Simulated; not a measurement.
# SmS2Rb, PBEsol +U with spin-orbit coupling: a self-consistent calculation at fixed positions

Program: an electronic-structure code (development build), plane waves with its own PAW datasets. The cell matches entry 4030794 of the Crystallography Open Database, at 0.970 times its volume per atom.

## Input

Lengths are in Å, energies in eV and positions fractional. Keys for the starting density, mixing and convergence are left out.

```yaml
crystal:
  lattice:
    - [2.050826, 3.552132, 0.0]
    - [-2.050826, 3.552132, 0.0]
    - [0.0, -2.368088, 7.550554]
  atoms:
    - { symbol: Sm, position: [0.5, 0.5, 0.5] }
    - { symbol: S, position: [0.2321, 0.2321, 0.6963] }
    - { symbol: S, position: [0.7679, 0.7679, 0.3037] }
    - { symbol: Rb, position: [0.0, 0.0, 0.0] }
kpoints:
  mp_grid: { grid: [5, 5, 3], shift: [0.5, 0.5, 0.5] }
magnetization:
  noncollinear: true
  spin_orbit: true
scf:
  occupations: { method: fermi_dirac }
hamiltonian:
  pseudopotentials: { kind: paw_fr }
  xc: pbesol
  hubbard:
    projectors: all-electron-ortho-atomic
    sites: [{ species: Sm, l: f, u: 6.35, j: 0.5 }]
basis:
  ecutwfc: 420
```

## Result

- Free energy: -13143.8270 eV per cell, -3285.9568 eV per atom (its zero depends on the PAW datasets)
- Energy extrapolated to zero smearing: -13143.7701 eV per cell
- Valence electrons: 37
- k-points at the start of the run: 24
- Spin: spinor wavefunctions, with every site's spin moment under 0.01 μB

Electrons near each atom are the smooth valence density's integral over a sphere (radii in Å: Sm 1.40, S 1.32, Rb 1.40). The spheres may overlap, only waves up to 11 Å⁻¹ are summed, and the values aren't ionic charges.

| Atom | Electrons |
|---|---|
| Sm 1 | 13.71 |
| S 2 | 5.33 |
| S 3 | 5.33 |
| Rb 4 | 7.48 |

Eigenvalues of the Hubbard occupation matrices (spin and orbital together):

- Sm 1 4f: 0.00 0.00 0.00 0.00 0.00 0.00 0.01 0.01 0.73 0.73 0.99 0.99 1.00 1.00

Long-wave Fourier components of the smooth valence density, as its integral over the cell times exp(-iG·r), in electrons:

| h k l | d, Å | Re | Im |
|---|---|---|---|
| 0 0 1 | 7.551 | -10.0 | 0.00 |
| 0 0 2 | 3.775 | 9.99 | 0.00 |
| 0 1 0 | 3.509 | -4.14 | 0.00 |
| 1 0 0 | 3.509 | -4.14 | 0.00 |
| 1 1 -1 | 3.509 | -4.14 | 0.00 |
| 0 1 -1 | 3.389 | 8.19 | 0.00 |
| 1 0 -1 | 3.389 | 8.19 | 0.00 |
| 1 1 0 | 3.389 | 8.20 | 0.00 |
| 0 1 1 | 3.009 | 17.8 | 0.00 |
| 1 0 1 | 3.009 | 17.8 | 0.00 |
| 1 1 -2 | 3.009 | 17.8 | 0.00 |
| 1 1 1 | 2.795 | -1.85 | 0.00 |
| 0 1 -2 | 2.795 | -1.85 | 0.00 |
| 1 0 -2 | 2.795 | -1.85 | 0.00 |

A later search on this cell and these settings reached a lower state, so the state above isn't the ground state. An open f shell has many self-consistent states, and a run often ends in a higher one.
